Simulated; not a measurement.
# YCo5Li2PbZn, a composed functional: a self-consistent calculation at fixed positions

Program: an electronic-structure code (development build), plane waves with its own PAW datasets. The cell is a stack of two films. It was generated, and needn't be a real material.

## Input

Lengths are in Å, energies in eV and positions fractional. Keys for the starting density, mixing and convergence are left out.

```yaml
crystal:
  lattice:
    - [4.89911, -0.042177, 0.028066]
    - [2.413028, 4.061434, -0.01253]
    - [0.051305, -0.056068, 8.991897]
  atoms:
    - { symbol: "Y", position: [0.093361, 0.421252, 0.357531] }
    - { symbol: Co, position: [0.576875, 0.900225, 0.111341] }
    - { symbol: Co, position: [0.606555, 0.404546, 0.119343] }
    - { symbol: Co, position: [0.121008, 0.886076, 0.123835] }
    - { symbol: Co, position: [0.423226, 0.728059, 0.357456] }
    - { symbol: Co, position: [0.768325, 0.044726, 0.357804] }
    - { symbol: Li, position: [0.841111, 0.613435, 0.896932] }
    - { symbol: Pb, position: [0.485101, 0.277611, 0.792589] }
    - { symbol: Zn, position: [0.142178, 0.971209, 0.692655] }
    - { symbol: Li, position: [0.799591, 0.637925, 0.591548] }
kpoints:
  mp_grid: { grid: [4, 5, 2], shift: [0.5, 0.0, 0.0] }
magnetization:
  spin_polarized: false
scf:
  occupations: { method: fermi_dirac, width: 0.0284 }
  lower_state_search: "off"
hamiltonian:
  pseudopotentials: { kind: paw }
  xc:
    exchange: { pbe: { weight: 1.0, kappa: 0.56, mu: 0.1109 } }
    correlation: pbesol
basis:
  ecutwfc: 420
```

## Result

- Free energy: -44619.8970 eV per cell, -4461.9897 eV per atom (its zero depends on the PAW datasets)
- Energy extrapolated to zero smearing: -44619.8595 eV per cell
- Valence electrons: 128
- k-points at the start of the run: 20
- Spin: not polarised

Electrons near each atom are the smooth valence density's integral over a sphere (radii in Å: Y 1.40, Co 1.39, Li 1.40, Pb 1.40, Zn 1.40). The spheres may overlap, only waves up to 11 Å⁻¹ are summed, and the values aren't ionic charges.

| Atom | Electrons |
|---|---|
| Y 1 | 9.06 |
| Co 2 | 16.69 |
| Co 3 | 16.70 |
| Co 4 | 16.64 |
| Co 5 | 16.60 |
| Co 6 | 16.54 |
| Li 7 | 2.75 |
| Pb 8 | 12.02 |
| Zn 9 | 11.01 |
| Li 10 | 2.74 |

Long-wave Fourier components of the smooth valence density, as its integral over the cell times exp(-iG·r), in electrons:

| h k l | d, Å | Re | Im |
|---|---|---|---|
| 0 0 1 | 8.991 | 8.74 | -40.2 |
| 0 0 2 | 4.495 | -19.1 | -8.96 |
| 1 0 0 | 4.233 | -20.7 | 4.76 |
| 1 1 0 | 4.168 | 25.4 | 0.45 |
| 0 1 0 | 4.082 | 21.0 | 11.9 |
| 1 0 1 | 3.854 | 0.66 | 14.2 |
| 1 0 -1 | 3.806 | -22.8 | -5.91 |
| 1 1 1 | 3.786 | -0.23 | -9.82 |
| 1 1 -1 | 3.777 | 5.83 | 11.3 |
| 0 1 -1 | 3.735 | -16.8 | 5.17 |
| 0 1 1 | 3.699 | 17.2 | -6.18 |
| 1 0 2 | 3.107 | -0.97 | 7.27 |
| 1 1 2 | 3.061 | -21.9 | -13.8 |
| 1 0 -2 | 3.057 | 4.37 | 7.78 |

This state isn't known to be the ground state.
